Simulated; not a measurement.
# Au4Co4Na4, r2SCAN: a self-consistent calculation at fixed positions

Program: an electronic-structure code (development build), plane waves with its own PAW datasets. The cell is a known structure type with other elements put in, at an estimated volume. It was generated, and needn't be a real material.

## Input

Lengths are in Å, energies in eV and positions fractional. Keys for the starting density, mixing and convergence are left out.

```yaml
crystal:
  lattice:
    - [6.877982, 0.0, 0.0]
    - [0.0, 7.441027, 0.0]
    - [0.0, 0.0, 4.167637]
  atoms:
    - { symbol: Au, position: [0.2067, 0.3697, 0.25] }
    - { symbol: Au, position: [0.7933, 0.6303, 0.75] }
    - { symbol: Au, position: [0.7067, 0.1303, 0.25] }
    - { symbol: Au, position: [0.2933, 0.8697, 0.75] }
    - { symbol: Co, position: [0.342, 0.0597, 0.25] }
    - { symbol: Co, position: [0.658, 0.9403, 0.75] }
    - { symbol: Co, position: [0.842, 0.4403, 0.25] }
    - { symbol: Co, position: [0.158, 0.5597, 0.75] }
    - { symbol: Na, position: [0.489, 0.664, 0.25] }
    - { symbol: Na, position: [0.511, 0.336, 0.75] }
    - { symbol: Na, position: [0.989, 0.836, 0.25] }
    - { symbol: Na, position: [0.011, 0.164, 0.75] }
kpoints:
  mp_grid: { grid: [3, 3, 4], shift: [0.5, 0.0, 0.5] }
magnetization:
  spin_polarized: false
scf:
  occupations: { method: fermi_dirac }
  lower_state_search: "off"
hamiltonian:
  pseudopotentials: { kind: paw }
  xc: r2scan
basis:
  ecutwfc: 500
```

## Result

- Free energy: -79128.4362 eV per cell, -6594.0364 eV per atom (its zero depends on the PAW datasets)
- Energy extrapolated to zero smearing: -79128.0607 eV per cell
- Valence electrons: 180
- k-points at the start of the run: 8
- Spin: not polarised

Electrons near each atom are the smooth valence density's integral over a sphere (radii in Å: Au 1.40, Co 1.39, Na 1.40). The spheres may overlap, only waves up to 11 Å⁻¹ are summed, and the values aren't ionic charges.

| Atom | Electrons |
|---|---|
| Au 1 | 18.01 |
| Au 2 | 18.01 |
| Au 3 | 18.01 |
| Au 4 | 18.01 |
| Co 5 | 16.49 |
| Co 6 | 16.49 |
| Co 7 | 16.49 |
| Co 8 | 16.49 |
| Na 9 | 8.44 |
| Na 10 | 8.44 |
| Na 11 | 8.44 |
| Na 12 | 8.44 |

Long-wave Fourier components of the smooth valence density, as its integral over the cell times exp(-iG·r), in electrons:

| h k l | d, Å | Re | Im |
|---|---|---|---|
| 1 1 0 | 5.051 | -26.3 | 0.00 |
| 1 -1 0 | 5.051 | -26.3 | 0.00 |
| 0 2 0 | 3.720 | 23.1 | 0.00 |
| 0 1 1 | 3.636 | -35.1 | 0.00 |
| 0 1 -1 | 3.636 | 35.1 | 0.00 |
| 2 0 0 | 3.439 | -38.6 | 0.00 |
| 1 2 0 | 3.272 | 16.7 | 0.00 |
| 1 -2 0 | 3.272 | -16.7 | 0.00 |
| 1 1 1 | 3.215 | -6.93 | 0.00 |
| 1 1 -1 | 3.215 | 6.93 | 0.00 |
| 1 -1 1 | 3.215 | -6.93 | 0.00 |
| 1 -1 -1 | 3.215 | 6.93 | 0.00 |
| 2 1 0 | 3.122 | -4.24 | 0.00 |
| 2 -1 0 | 3.122 | 4.24 | 0.00 |

This state isn't known to be the ground state.
